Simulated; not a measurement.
# Cu4Bi4S8, a composed functional +U: a self-consistent calculation at fixed positions

Program: an electronic-structure code (development build), plane waves with its own PAW datasets. The cell is strained, with displaced atoms. It was generated, and needn't be a real material.

## Input

Lengths are in Å, energies in eV and positions fractional. Keys for the starting density, mixing and convergence are left out.

```yaml
crystal:
  lattice:
    - [6.320466, -0.024084, 0.053609]
    - [-0.015369, 4.024842, -0.0078]
    - [0.126784, -0.028906, 15.030406]
  atoms:
    - { symbol: Cu, position: [0.741506, 0.759133, 0.174198], spin: 1.0 }
    - { symbol: Cu, position: [0.744069, 0.24989, 0.67455], spin: 1.0 }
    - { symbol: Cu, position: [0.238133, 0.746099, 0.326912], spin: 1.0 }
    - { symbol: Cu, position: [0.263506, 0.25697, 0.829643], spin: 1.0 }
    - { symbol: Bi, position: [0.234455, 0.241099, 0.063545] }
    - { symbol: Bi, position: [0.258706, 0.761372, 0.561305] }
    - { symbol: Bi, position: [0.723896, 0.266511, 0.438057] }
    - { symbol: Bi, position: [0.763699, 0.754316, 0.936927] }
    - { symbol: S, position: [0.642846, 0.244591, 0.101751] }
    - { symbol: S, position: [0.847445, 0.758249, 0.605845] }
    - { symbol: S, position: [0.148239, 0.246653, 0.396178] }
    - { symbol: S, position: [0.355201, 0.733133, 0.897103] }
    - { symbol: S, position: [0.136468, 0.753644, 0.183447] }
    - { symbol: S, position: [0.371171, 0.252605, 0.68347] }
    - { symbol: S, position: [0.624279, 0.738251, 0.316889] }
    - { symbol: S, position: [0.868156, 0.240809, 0.817995] }
kpoints:
  mp_grid: { grid: [3, 5, 2], shift: [0.5, 0.5, 0.5] }
magnetization:
  spin_polarized: true
scf:
  occupations: { method: fermi_dirac }
  lower_state_search: "off"
hamiltonian:
  pseudopotentials: { kind: paw }
  xc:
    exchange: { pbe: { weight: 1.0, kappa: 0.94, mu: 0.1211 } }
    correlation: { pbe: 1.0 }
  hubbard:
    projectors: all-electron-ortho-atomic
    sites: [{ species: Cu, l: d, u_eff: 2.02 }]
basis:
  ecutwfc: 420
```

## Result

- Free energy: -82280.2908 eV per cell, -5142.5182 eV per atom (its zero depends on the PAW datasets)
- Energy extrapolated to zero smearing: -82280.2756 eV per cell
- Valence electrons: 184
- k-points at the start of the run: 15
- Spin: collinear, with every site's spin moment under 0.01 μB

Electrons near each atom are the smooth valence density's integral over a sphere (radii in Å: Cu 1.40, Bi 1.40, S 1.32). The spheres may overlap, only waves up to 11 Å⁻¹ are summed, and the values aren't ionic charges.

| Atom | Electrons |
|---|---|
| Cu 1 | 18.54 |
| Cu 2 | 18.61 |
| Cu 3 | 18.62 |
| Cu 4 | 18.59 |
| Bi 5 | 12.62 |
| Bi 6 | 12.59 |
| Bi 7 | 12.58 |
| Bi 8 | 12.62 |
| S 9 | 5.24 |
| S 10 | 5.24 |
| S 11 | 5.23 |
| S 12 | 5.26 |
| S 13 | 5.25 |
| S 14 | 5.23 |
| S 15 | 5.24 |
| S 16 | 5.23 |

Long-wave Fourier components of the smooth valence density, as the integral over the cell of the density times exp(-iG·r), in electrons:

| h k l | d, Å | Re | Im |
|---|---|---|---|
| 0 0 1 | 15.029 | 0.35 | -0.15 |
| 0 0 2 | 7.514 | -12.3 | 0.76 |
| 1 0 0 | 6.320 | -2.90 | -0.22 |
| 1 0 1 | 5.861 | -1.86 | -1.68 |
| 1 0 -1 | 5.791 | 0.08 | 1.56 |
| 0 0 3 | 5.010 | -0.40 | 0.67 |
| 1 0 2 | 4.877 | 28.7 | -0.66 |
| 1 0 -2 | 4.797 | -27.5 | -1.20 |
| 0 1 0 | 4.025 | 0.31 | 0.00 |
| 1 0 3 | 3.958 | -1.45 | 1.55 |
| 1 0 -3 | 3.894 | -2.51 | -0.58 |
| 0 1 -1 | 3.891 | -45.2 | -0.05 |
| 0 1 1 | 3.884 | 47.4 | -1.00 |
| 0 0 4 | 3.757 | -36.2 | 0.87 |

This state isn't known to be the ground state.
